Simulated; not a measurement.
# SbBi3, PBE: a self-consistent calculation at fixed positions

Program: an electronic-structure code (development build), plane waves with its own PAW datasets. The cell is a known structure type with other elements put in, then strained and with its atoms displaced. It was generated, and needn't be a real material.

## Input

Lengths are in Å, energies in eV and positions fractional. Keys for the starting density, mixing and convergence are left out.

```yaml
crystal:
  lattice:
    - [5.495947, -0.019867, -0.022456]
    - [-0.012297, 3.450303, -0.010582]
    - [-0.024332, -0.018524, 5.987561]
  atoms:
    - { symbol: Sb, position: [0.047996, 0.008936, 0.009535] }
    - { symbol: Bi, position: [0.454941, 0.448749, 0.14421] }
    - { symbol: Bi, position: [0.969786, 0.604857, 0.522369] }
    - { symbol: Bi, position: [0.440908, 0.059853, 0.678169] }
kpoints:
  mp_grid: { grid: [4, 5, 3], shift: [0.0, 0.5, 0.0] }
magnetization:
  spin_polarized: false
scf:
  occupations: { method: fermi_dirac }
  lower_state_search: "off"
hamiltonian:
  pseudopotentials: { kind: paw }
  xc: pbe
basis:
  ecutwfc: 420
```

## Result

- Free energy: -43672.6347 eV per cell, -10918.1587 eV per atom (its zero depends on the PAW datasets)
- Energy extrapolated to zero smearing: -43672.5922 eV per cell
- Valence electrons: 60
- k-points at the start of the run: 31
- Spin: not polarised

Electrons near each atom are the smooth valence density's integral over a sphere (radii in Å: Sb 1.40, Bi 1.40). The spheres may overlap, only waves up to 11 Å⁻¹ are summed, and the values aren't ionic charges.

| Atom | Electrons |
|---|---|
| Sb 1 | 13.11 |
| Bi 2 | 12.87 |
| Bi 3 | 12.78 |
| Bi 4 | 12.85 |

Long-wave Fourier components of the smooth valence density, as its integral over the cell times exp(-iG·r), in electrons:

| h k l | d, Å | Re | Im |
|---|---|---|---|
| 0 0 1 | 5.987 | 2.73 | 2.39 |
| 1 0 0 | 5.496 | 0.95 | -9.16 |
| 1 0 -1 | 4.065 | -2.10 | -5.24 |
| 1 0 1 | 4.032 | -0.83 | -5.33 |
| 0 1 0 | 3.450 | 2.54 | -1.20 |
| 0 1 -1 | 2.997 | 7.23 | -16.6 |
| 0 0 2 | 2.994 | 9.57 | -17.0 |
| 0 1 1 | 2.981 | 7.06 | 5.46 |
| 1 -1 0 | 2.932 | 5.40 | -13.4 |
| 1 1 0 | 2.913 | -0.05 | 4.79 |
| 2 0 0 | 2.748 | 24.6 | 6.61 |
| 1 0 -2 | 2.638 | 23.0 | -7.65 |
| 1 -1 1 | 2.634 | 22.8 | -5.91 |
| 1 -1 -1 | 2.632 | 13.8 | 15.7 |

This state isn't known to be the ground state.
